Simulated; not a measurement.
# K2Au2ZnS, a composed functional: a self-consistent calculation at fixed positions

Program: an electronic-structure code (development build), plane waves with its own PAW datasets. The cell is a crystal's, with a point defect. It was generated, and needn't be a real material.

## Input

Lengths are in Å, energies in eV and positions fractional. Keys for the starting density, mixing and convergence are left out.

```yaml
crystal:
  lattice:
    - [3.184697, 3.871492, -0.033937]
    - [3.208228, -3.890389, 0.051171]
    - [-0.017825, 0.070688, -6.294098]
  atoms:
    - { symbol: K, position: [0.424353, 0.615911, 0.74929] }
    - { symbol: K, position: [0.669701, 0.401159, 0.225661] }
    - { symbol: Au, position: [0.959307, 0.976973, 0.969357] }
    - { symbol: Au, position: [0.991653, 0.005094, 0.505828] }
    - { symbol: Zn, position: [0.843965, 0.239182, 0.770583] }
    - { symbol: S, position: [0.171452, 0.766341, 0.224871] }
kpoints:
  mp_grid: { grid: [4, 4, 3], shift: [0.0, 0.0, 0.0] }
magnetization:
  spin_polarized: false
scf:
  occupations: { method: fermi_dirac }
  lower_state_search: "off"
hamiltonian:
  pseudopotentials: { kind: paw }
  xc: { exchange: rpbe, correlation: lyp }
basis:
  ecutwfc: 420
```

## Result

- Free energy: -33615.2231 eV per cell, -5602.5372 eV per atom (its zero depends on the PAW datasets)
- Energy extrapolated to zero smearing: -33615.1540 eV per cell
- Valence electrons: 74
- k-points at the start of the run: 26
- Spin: not polarised

Electrons near each atom are the smooth valence density's integral over a sphere (radii in Å: K 1.40, Au 1.40, Zn 1.40, S 1.32). The spheres may overlap, only waves up to 11 Å⁻¹ are summed, and the values aren't ionic charges.

| Atom | Electrons |
|---|---|
| K 1 | 7.88 |
| K 2 | 7.91 |
| Au 3 | 18.26 |
| Au 4 | 18.01 |
| Zn 5 | 12.36 |
| S 6 | 5.46 |

Long-wave Fourier components of the smooth valence density, as its integral over the cell times exp(-iG·r), in electrons:

| h k l | d, Å | Re | Im |
|---|---|---|---|
| 0 0 1 | 6.293 | 3.03 | 9.70 |
| 0 1 0 | 4.949 | 21.7 | -3.50 |
| 1 0 0 | 4.920 | 29.4 | 12.4 |
| 0 1 -1 | 3.925 | -6.12 | -2.65 |
| 1 0 1 | 3.895 | -3.98 | 8.36 |
| 1 -1 0 | 3.880 | 18.7 | 6.21 |
| 1 0 -1 | 3.857 | 3.55 | -0.11 |
| 0 1 1 | 3.856 | 4.10 | 5.13 |
| 1 -1 1 | 3.336 | -19.7 | 1.11 |
| 1 -1 -1 | 3.271 | 16.0 | -1.23 |
| 1 1 0 | 3.196 | 43.9 | -1.84 |
| 0 0 2 | 3.146 | 2.11 | 3.35 |
| 1 1 -1 | 2.856 | -2.40 | -4.39 |
| 1 1 1 | 2.844 | 4.11 | 11.1 |

This state isn't known to be the ground state.
